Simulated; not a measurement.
# Cd2Ge2Li4S8, PBE: a self-consistent calculation at fixed positions

Program: an electronic-structure code (development build), plane waves with its own PAW datasets. The cell is disordered. It was generated, and needn't be a real material.

## Input

Lengths are in Å, energies in eV and positions fractional. Keys for the starting density, mixing and convergence are left out.

```yaml
crystal:
  lattice:
    - [7.169448, -0.473876, -0.565492]
    - [1.738117, 6.839836, 0.368682]
    - [-1.141626, -1.383595, 7.155739]
  atoms:
    - { symbol: Cd, position: [0.340817, 0.632098, 0.165526] }
    - { symbol: Cd, position: [0.813226, 0.046982, 0.442101] }
    - { symbol: Ge, position: [0.431057, 0.130983, 0.185359] }
    - { symbol: Ge, position: [0.012169, 0.006693, 0.838708] }
    - { symbol: Li, position: [0.76114, 0.457483, 0.323041] }
    - { symbol: Li, position: [0.404416, 0.82767, 0.840115] }
    - { symbol: Li, position: [0.460915, 0.479779, 0.552102] }
    - { symbol: Li, position: [0.03765, 0.571749, 0.799075] }
    - { symbol: S, position: [0.658985, 0.491208, 0.927981] }
    - { symbol: S, position: [0.893852, 0.731058, 0.127116] }
    - { symbol: S, position: [0.041128, 0.349491, 0.083018] }
    - { symbol: S, position: [0.086703, 0.684894, 0.468554] }
    - { symbol: S, position: [0.483433, 0.893916, 0.500895] }
    - { symbol: S, position: [0.658088, 0.106286, 0.928752] }
    - { symbol: S, position: [0.105128, 0.014707, 0.221841] }
    - { symbol: S, position: [0.32332, 0.202914, 0.705526] }
kpoints:
  mp_grid: { grid: [3, 3, 3], shift: [0.5, 0.5, 0.5] }
magnetization:
  spin_polarized: false
scf:
  occupations: { method: fermi_dirac }
  lower_state_search: "off"
hamiltonian:
  pseudopotentials: { kind: paw }
  xc: pbe
basis:
  ecutwfc: 420
```

## Result

- Free energy: -33132.7360 eV per cell, -2070.7960 eV per atom (its zero depends on the PAW datasets)
- Energy extrapolated to zero smearing: -33132.5865 eV per cell
- Valence electrons: 128
- k-points at the start of the run: 14
- Spin: not polarised

Electrons near each atom are the smooth valence density's integral over a sphere (radii in Å: Cd 1.40, Ge 1.40, Li 1.40, S 1.32). The spheres may overlap, only waves up to 11 Å⁻¹ are summed, and the values aren't ionic charges.

| Atom | Electrons |
|---|---|
| Cd 1 | 18.54 |
| Cd 2 | 18.57 |
| Ge 3 | 12.44 |
| Ge 4 | 12.44 |
| Li 5 | 2.34 |
| Li 6 | 2.46 |
| Li 7 | 2.38 |
| Li 8 | 2.37 |
| S 9 | 5.05 |
| S 10 | 5.02 |
| S 11 | 5.05 |
| S 12 | 5.09 |
| S 13 | 5.03 |
| S 14 | 5.02 |
| S 15 | 5.07 |
| S 16 | 4.98 |

Long-wave Fourier components of the smooth valence density, as the integral over the cell of the density times exp(-iG·r), in electrons:

| h k l | d, Å | Re | Im |
|---|---|---|---|
| 0 0 1 | 7.133 | 9.11 | -23.0 |
| 1 0 0 | 6.959 | 0.83 | -5.50 |
| 0 1 0 | 6.891 | 24.4 | 0.68 |
| 1 0 -1 | 5.547 | 4.61 | -26.8 |
| 0 1 -1 | 5.331 | -19.3 | -5.01 |
| 1 1 0 | 5.298 | 22.3 | 17.2 |
| 1 1 -1 | 4.882 | -8.81 | -10.2 |
| 0 1 1 | 4.651 | -7.75 | 6.22 |
| 1 -1 0 | 4.575 | 1.10 | 12.6 |
| 1 0 1 | 4.560 | -11.2 | -2.09 |
| 1 -1 -1 | 3.917 | -5.10 | -22.6 |
| 1 1 1 | 3.818 | 7.38 | -11.9 |
| 1 -1 1 | 3.788 | 9.69 | 1.15 |
| 0 0 2 | 3.567 | -3.66 | -0.63 |

This state isn't known to be the ground state.
